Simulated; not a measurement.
# Yb4Zn4Pr2Te2, a composed functional: a self-consistent calculation at fixed positions

Program: an electronic-structure code (development build), plane waves with its own PAW datasets. The cell is a stack of two films. It was generated, and needn't be a real material.

## Input

Lengths are in Å, energies in eV and positions fractional. Keys for the starting density, mixing and convergence are left out.

```yaml
crystal:
  lattice:
    - [4.145485, -0.014441, 0.020913]
    - [2.085248, -3.627731, -0.015402]
    - [0.101063, 0.144292, 19.511873]
  atoms:
    - { symbol: Yb, position: [0.348126, 0.132807, 0.103912] }
    - { symbol: Yb, position: [0.726296, 0.432404, 0.20987] }
    - { symbol: Yb, position: [0.034452, 0.769516, 0.347661] }
    - { symbol: Yb, position: [0.387228, 0.116958, 0.506028] }
    - { symbol: Zn, position: [0.630674, 0.482509, 0.025276] }
    - { symbol: Zn, position: [0.090013, 0.795686, 0.167576] }
    - { symbol: Zn, position: [0.352116, 0.137661, 0.290901] }
    - { symbol: Zn, position: [0.708446, 0.518372, 0.423459] }
    - { symbol: Pr, position: [0.560044, 0.546181, 0.723499] }
    - { symbol: Pr, position: [0.957337, 0.83399, 0.930559] }
    - { symbol: Te, position: [0.853324, 0.843865, 0.614494] }
    - { symbol: Te, position: [0.271998, 0.219519, 0.813048] }
kpoints:
  mp_grid: { grid: [5, 5, 1], shift: [0.0, 0.5, 0.5] }
magnetization:
  spin_polarized: false
scf:
  occupations: { method: fermi_dirac }
  lower_state_search: standard
hamiltonian:
  pseudopotentials: { kind: paw }
  xc: { exchange: r2scan, correlation: pbesol }
basis:
  ecutwfc: 500
```

## Result

- Free energy: -96519.1588 eV per cell, -8043.2632 eV per atom (its zero depends on the PAW datasets)
- Energy extrapolated to zero smearing: -96518.6599 eV per cell
- Valence electrons: 202
- k-points at the start of the run: 13
- Spin: not polarised

Electrons near each atom are the smooth valence density's integral over a sphere (radii in Å: Yb 1.40, Zn 1.40, Pr 1.40, Te 1.40). The spheres may overlap, only waves up to 11 Å⁻¹ are summed, and the values aren't ionic charges.

| Atom | Electrons |
|---|---|
| Yb 1 | 22.25 |
| Yb 2 | 22.39 |
| Yb 3 | 22.24 |
| Yb 4 | 22.08 |
| Zn 5 | 11.36 |
| Zn 6 | 11.84 |
| Zn 7 | 11.52 |
| Zn 8 | 11.41 |
| Pr 9 | 10.51 |
| Pr 10 | 10.37 |
| Te 11 | 14.33 |
| Te 12 | 14.38 |

Long-wave Fourier components of the smooth valence density, as its integral over the cell times exp(-iG·r), in electrons:

| h k l | d, Å | Re | Im |
|---|---|---|---|
| 0 0 1 | 19.510 | -4.92 | -42.3 |
| 0 0 2 | 9.755 | -9.49 | -10.8 |
| 0 0 3 | 6.503 | -16.2 | -8.18 |
| 0 0 4 | 4.877 | -4.24 | -6.85 |
| 0 0 5 | 3.902 | 0.19 | 12.7 |
| 0 1 0 | 3.620 | 6.38 | -6.74 |
| 1 1 0 | 3.608 | -21.3 | 2.55 |
| 1 0 0 | 3.587 | -10.4 | -6.82 |
| 0 1 -1 | 3.569 | -10.2 | -18.0 |
| 0 1 1 | 3.550 | -9.40 | -6.62 |
| 1 1 1 | 3.549 | 6.15 | -20.9 |
| 1 1 -1 | 3.547 | 21.0 | -2.40 |
| 1 0 1 | 3.538 | -2.47 | -10.4 |
| 1 0 -1 | 3.517 | -2.93 | 1.37 |

This state isn't known to be the ground state.
